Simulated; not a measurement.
# MnF6Pt, PBEsol with spin-orbit coupling: a self-consistent calculation at fixed positions

Program: an electronic-structure code (development build), plane waves with its own PAW datasets. The cell is a known structure type with other elements put in, at an estimated volume. It was generated, and needn't be a real material.

## Input

Lengths are in Å, energies in eV and positions fractional. Keys for the starting density, mixing and convergence are left out.

```yaml
crystal:
  lattice:
    - [5.04837482, 0.0, 0.0]
    - [-2.52418741, 4.37202647, 0.0]
    - [-2.52418741, 1.45734182, 4.66949084]
  atoms:
    - { symbol: Mn, position: [0.5, 0.5, 0.5], spin: 4.5, spin_axis: [-0.94026, 0.00218, 0.34046] }
    - { symbol: F, position: [0.242, 0.118, 0.751] }
    - { symbol: F, position: [0.882, 0.373, 0.751] }
    - { symbol: F, position: [0.627, 0.758, 0.751] }
    - { symbol: F, position: [0.758, 0.882, 0.249] }
    - { symbol: F, position: [0.118, 0.627, 0.249] }
    - { symbol: F, position: [0.373, 0.242, 0.249] }
    - { symbol: Pt, position: [0.0, 0.0, 0.0] }
kpoints:
  mp_grid: { grid: [4, 4, 4], shift: [0.0, 0.0, 0.5] }
magnetization:
  noncollinear: true
  spin_orbit: true
scf:
  occupations: { method: fermi_dirac, width: 0.0213 }
hamiltonian:
  pseudopotentials: { kind: paw_fr }
  xc: pbesol
basis:
  ecutwfc: 420
```

## Result

- Free energy: -21086.6430 eV per cell, -2635.8304 eV per atom (its zero depends on the PAW datasets)
- Energy extrapolated to zero smearing: -21086.6430 eV per cell
- Valence electrons: 75
- k-points at the start of the run: 32
- Spin: spinor wavefunctions
- Total spin moment of the cell: about (-3.7, -3.3, -0.3) μB

Electrons near each atom are the smooth valence density's integral over a sphere (radii in Å: Mn 1.40, F 0.96, Pt 1.40). The spheres may overlap, only waves up to 11 Å⁻¹ are summed, and the values aren't ionic charges. The spin moments are the program's own, under a smooth weight round each atom that overlaps its neighbours', so an atom can show some of a neighbour's spin and they needn't add up to the total.

| Atom | Electrons | Spin moment (x, y, z), μB |
|---|---|---|
| Mn 1 | 14.57 | -2.96, -2.72, -0.23 |
| F 2 | 6.73 | -0.17, -0.15, -0.01 |
| F 3 | 6.73 | -0.17, -0.15, -0.02 |
| F 4 | 6.73 | -0.17, -0.15, -0.01 |
| F 5 | 6.73 | -0.17, -0.15, -0.01 |
| F 6 | 6.73 | -0.17, -0.15, -0.02 |
| F 7 | 6.73 | -0.17, -0.15, -0.01 |
| Pt 8 | 17.56 | -0.20, -0.12, -0.01 |

Long-wave Fourier components of the smooth valence density, as its integral over the cell times exp(-iG·r), in electrons:

| h k l | d, Å | Re | Im |
|---|---|---|---|
| 0 0 1 | 4.670 | 1.89 | 0.00 |
| 0 1 0 | 4.173 | 2.46 | 0.00 |
| 1 0 0 | 4.173 | 2.46 | 0.00 |
| 1 -1 -1 | 4.173 | 2.46 | 0.00 |
| 0 1 1 | 3.709 | 28.4 | 0.00 |
| 1 0 -1 | 3.709 | 28.4 | 0.00 |
| 1 -1 0 | 3.709 | 28.4 | 0.00 |
| 0 1 -1 | 2.733 | 15.3 | 0.00 |
| 1 0 1 | 2.733 | 15.3 | 0.00 |
| 1 -1 -2 | 2.733 | 15.3 | 0.00 |
| 1 1 0 | 2.524 | 4.30 | 0.00 |
| 1 -2 -1 | 2.524 | 4.30 | 0.00 |
| 2 -1 -1 | 2.524 | 4.30 | 0.00 |
| 0 1 2 | 2.359 | -1.33 | 0.00 |

This state isn't known to be the ground state.
